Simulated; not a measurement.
# C4Cs2B4, PBE: a self-consistent calculation at fixed positions

Program: an electronic-structure code (development build), plane waves with its own PAW datasets. The cell is a known structure type with other elements put in, then strained and with its atoms displaced. It was generated, and needn't be a real material.

## Input

Lengths are in Å, energies in eV and positions fractional. Keys for the starting density, mixing and convergence are left out.

```yaml
crystal:
  lattice:
    - [5.914823, 0.010993, -0.007623]
    - [0.010993, 5.865506, 0.003785]
    - [-0.005404, 0.002683, 4.204325]
  atoms:
    - { symbol: C, position: [0.153486, 0.664929, 0.493878] }
    - { symbol: C, position: [0.326571, 0.155763, 0.5057] }
    - { symbol: C, position: [0.835978, 0.334279, 0.501693] }
    - { symbol: C, position: [0.658628, 0.843828, 0.496169] }
    - { symbol: Cs, position: [0.003991, 0.006525, 0.989555] }
    - { symbol: Cs, position: [0.492791, 0.501984, 0.990019] }
    - { symbol: B, position: [0.373221, 0.861677, 0.507132] }
    - { symbol: B, position: [0.133227, 0.360951, 0.483249] }
    - { symbol: B, position: [0.635299, 0.139398, 0.473343] }
    - { symbol: B, position: [0.866255, 0.633906, 0.492186] }
kpoints:
  mp_grid: { grid: [3, 3, 4], shift: [0.0, 0.5, 0.0] }
magnetization:
  spin_polarized: false
scf:
  occupations: { method: fermi_dirac }
  lower_state_search: "off"
hamiltonian:
  pseudopotentials: { kind: paw }
  xc: pbe
basis:
  ecutwfc: 420
```

## Result

- Free energy: -12961.4819 eV per cell, -1296.1482 eV per atom (its zero depends on the PAW datasets)
- Energy extrapolated to zero smearing: -12961.4054 eV per cell
- Valence electrons: 46
- k-points at the start of the run: 19
- Spin: not polarised

Electrons near each atom are the smooth valence density's integral over a sphere (radii in Å: C 1.06, Cs 1.40, B 1.15). The spheres may overlap, only waves up to 11 Å⁻¹ are summed, and the values aren't ionic charges.

| Atom | Electrons |
|---|---|
| C 1 | 3.78 |
| C 2 | 3.80 |
| C 3 | 3.83 |
| C 4 | 3.83 |
| Cs 5 | 6.80 |
| Cs 6 | 6.79 |
| B 7 | 3.03 |
| B 8 | 3.01 |
| B 9 | 2.99 |
| B 10 | 2.98 |

Long-wave Fourier components of the smooth valence density, as its integral over the cell times exp(-iG·r), in electrons:

| h k l | d, Å | Re | Im |
|---|---|---|---|
| 1 0 0 | 5.915 | 0.23 | -0.41 |
| 0 1 0 | 5.865 | 0.30 | -0.27 |
| 0 0 1 | 4.204 | -10.3 | 0.05 |
| 1 1 0 | 4.173 | 3.23 | -0.44 |
| 1 -1 0 | 4.157 | 3.14 | 0.38 |
| 1 0 -1 | 3.431 | -0.40 | -0.21 |
| 1 0 1 | 3.423 | 0.05 | -0.37 |
| 0 1 1 | 3.419 | -0.29 | 0.04 |
| 0 1 -1 | 3.415 | -0.16 | -0.17 |
| 1 1 -1 | 2.963 | 10.2 | -0.35 |
| 1 1 1 | 2.960 | 10.9 | 0.61 |
| 1 -1 -1 | 2.960 | 10.4 | -0.37 |
| 2 0 0 | 2.957 | 1.22 | -0.21 |
| 1 -1 1 | 2.952 | 10.7 | 0.78 |

This state isn't known to be the ground state.
